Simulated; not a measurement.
# F3KMn, ωPBEh: a self-consistent calculation at fixed positions

Program: an electronic-structure code (development build), plane waves with its own PAW datasets. The cell is strained, with displaced atoms. It was generated, and needn't be a real material.

## Input

Lengths are in Å, energies in eV and positions fractional. Keys for the starting density, mixing and convergence are left out.

```yaml
crystal:
  lattice:
    - [4.296735, -0.001346, -0.105858]
    - [-0.001346, 4.224468, 0.010132]
    - [-0.105858, 0.010132, 4.175173]
  atoms:
    - { symbol: F, position: [0.491764, 0.998435, 0.007762] }
    - { symbol: F, position: [0.005859, 0.500273, 0.989109] }
    - { symbol: F, position: [0.005079, 0.003314, 0.494069] }
    - { symbol: K, position: [0.494971, 0.498132, 0.498223] }
    - { symbol: Mn, position: [0.989156, 0.000971, 0.002138], spin: 4.5 }
kpoints:
  mp_grid: { grid: [3, 3, 3], shift: [0, 0, 0] }
magnetization:
  spin_polarized: true
scf:
  occupations: { method: fermi_dirac }
hamiltonian:
  pseudopotentials: { kind: paw }
  xc: wpbeh
basis:
  ecutwfc: 420
```

## Result

The hybrid ran on the mesh above. Its free energy and density were then corrected to a 4×4×4 mesh, by adding the change that a PBE run showed between the two meshes.

- Free energy: -7869.7658 eV per cell, -1573.9532 eV per atom (its zero depends on the PAW datasets)
- Valence electrons: 45
- k-points at the start of the run: 14
- Spin: collinear
- Total spin moment of the cell: about 5.0 μB

Electrons near each atom are the smooth valence density's integral over a sphere (radii in Å: F 0.96, K 1.40, Mn 1.40). The spheres may overlap, only waves up to 11 Å⁻¹ are summed, and the values aren't ionic charges. The spin moments are the program's own, from other spheres that don't overlap.

| Atom | Electrons | Spin moment, μB |
|---|---|---|
| F 1 | 6.75 | 0.06 |
| F 2 | 6.75 | 0.06 |
| F 3 | 6.76 | 0.06 |
| K 4 | 7.80 | 0.00 |
| Mn 5 | 14.11 | 4.21 |

Long-wave Fourier components of the smooth valence density, as its integral over the cell times exp(-iG·r), in electrons:

| h k l | d, Å | Re | Im |
|---|---|---|---|
| 1 0 0 | 4.293 | 11.9 | -0.16 |
| 0 1 0 | 4.224 | 11.9 | -0.21 |
| 0 0 1 | 4.171 | 11.9 | -0.34 |
| 1 0 -1 | 3.069 | 9.93 | 0.19 |
| 1 -1 0 | 3.012 | 9.81 | 0.77 |
| 1 1 0 | 3.010 | 9.80 | 0.44 |
| 0 1 1 | 2.975 | 9.76 | -0.77 |
| 0 1 -1 | 2.961 | 9.73 | 1.12 |
| 1 0 1 | 2.920 | 9.59 | 0.90 |
| 1 -1 -1 | 2.488 | -9.71 | 1.08 |
| 1 1 -1 | 2.478 | -9.63 | 0.99 |
| 1 1 1 | 2.405 | -9.36 | 0.09 |
| 1 -1 1 | 2.398 | -9.33 | 0.17 |
| 2 0 0 | 2.146 | 24.4 | 1.19 |

This state isn't known to be the ground state.
